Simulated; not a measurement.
# Cs2Tb2Cd2S6, r2SCAN: a self-consistent calculation at fixed positions

Program: an electronic-structure code (development build), plane waves with its own PAW datasets. The cell is a known structure type with other elements put in, then strained and with its atoms displaced. It was generated, and needn't be a real material.

## Input

Lengths are in Å, energies in eV and positions fractional. Keys for the starting density, mixing and convergence are left out.

```yaml
crystal:
  lattice:
    - [3.976471, -0.006177, -0.005989]
    - [1.999761, -7.443255, 0.009386]
    - [0.015633, 0.017319, -10.405892]
  atoms:
    - { symbol: Cs, position: [0.781989, 0.506233, 0.730636] }
    - { symbol: Cs, position: [0.194458, 0.466088, 0.252576] }
    - { symbol: Tb, position: [0.000258, 0.969251, 0.023143] }
    - { symbol: Tb, position: [0.97772, 0.029509, 0.508608] }
    - { symbol: Cd, position: [0.484961, 0.069226, 0.741592] }
    - { symbol: Cd, position: [0.543184, 0.940093, 0.250933] }
    - { symbol: S, position: [0.387573, 0.243166, 0.938118] }
    - { symbol: S, position: [0.622155, 0.783927, 0.440703] }
    - { symbol: S, position: [0.612806, 0.741116, 0.047026] }
    - { symbol: S, position: [0.40487, 0.243173, 0.553619] }
    - { symbol: S, position: [0.077164, 0.898773, 0.752921] }
    - { symbol: S, position: [0.926267, 0.124722, 0.247501] }
kpoints:
  mp_grid: { grid: [5, 3, 2], shift: [0.0, 0.5, 0.5] }
magnetization:
  spin_polarized: false
scf:
  occupations: { method: fermi_dirac }
  lower_state_search: standard
hamiltonian:
  pseudopotentials: { kind: paw }
  xc: r2scan
basis:
  ecutwfc: 500
```

## Result

- Free energy: -53263.0203 eV per cell, -4438.5850 eV per atom (its zero depends on the PAW datasets)
- Energy extrapolated to zero smearing: -53262.9983 eV per cell
- Valence electrons: 132
- k-points at the start of the run: 15
- Spin: not polarised

Electrons near each atom are the smooth valence density's integral over a sphere (radii in Å: Cs 1.40, Tb 1.40, Cd 1.40, S 1.32). The spheres may overlap, only waves up to 11 Å⁻¹ are summed, and the values aren't ionic charges.

| Atom | Electrons |
|---|---|
| Cs 1 | 6.71 |
| Cs 2 | 6.72 |
| Tb 3 | 16.83 |
| Tb 4 | 16.90 |
| Cd 5 | 19.18 |
| Cd 6 | 19.12 |
| S 7 | 5.33 |
| S 8 | 5.47 |
| S 9 | 5.41 |
| S 10 | 5.58 |
| S 11 | 5.56 |
| S 12 | 5.59 |

Long-wave Fourier components of the smooth valence density, as its integral over the cell times exp(-iG·r), in electrons:

| h k l | d, Å | Re | Im |
|---|---|---|---|
| 0 0 1 | 10.406 | -2.12 | -1.37 |
| 0 1 0 | 7.440 | 62.4 | -2.84 |
| 0 1 -1 | 6.062 | -14.8 | 8.26 |
| 0 1 1 | 6.043 | 12.0 | 4.99 |
| 0 0 2 | 5.203 | -10.5 | -8.00 |
| 0 1 -2 | 4.271 | 2.76 | 7.48 |
| 0 1 2 | 4.257 | 1.76 | -2.77 |
| 1 1 0 | 3.845 | -9.39 | 5.06 |
| 1 0 0 | 3.839 | -5.68 | 5.16 |
| 0 2 0 | 3.720 | 40.7 | 0.71 |
| 1 1 1 | 3.609 | -2.60 | 3.15 |
| 1 0 1 | 3.606 | 4.71 | -5.09 |
| 1 1 -1 | 3.604 | 5.00 | 0.97 |
| 1 0 -1 | 3.597 | -2.81 | -0.01 |

This state isn't known to be the ground state.
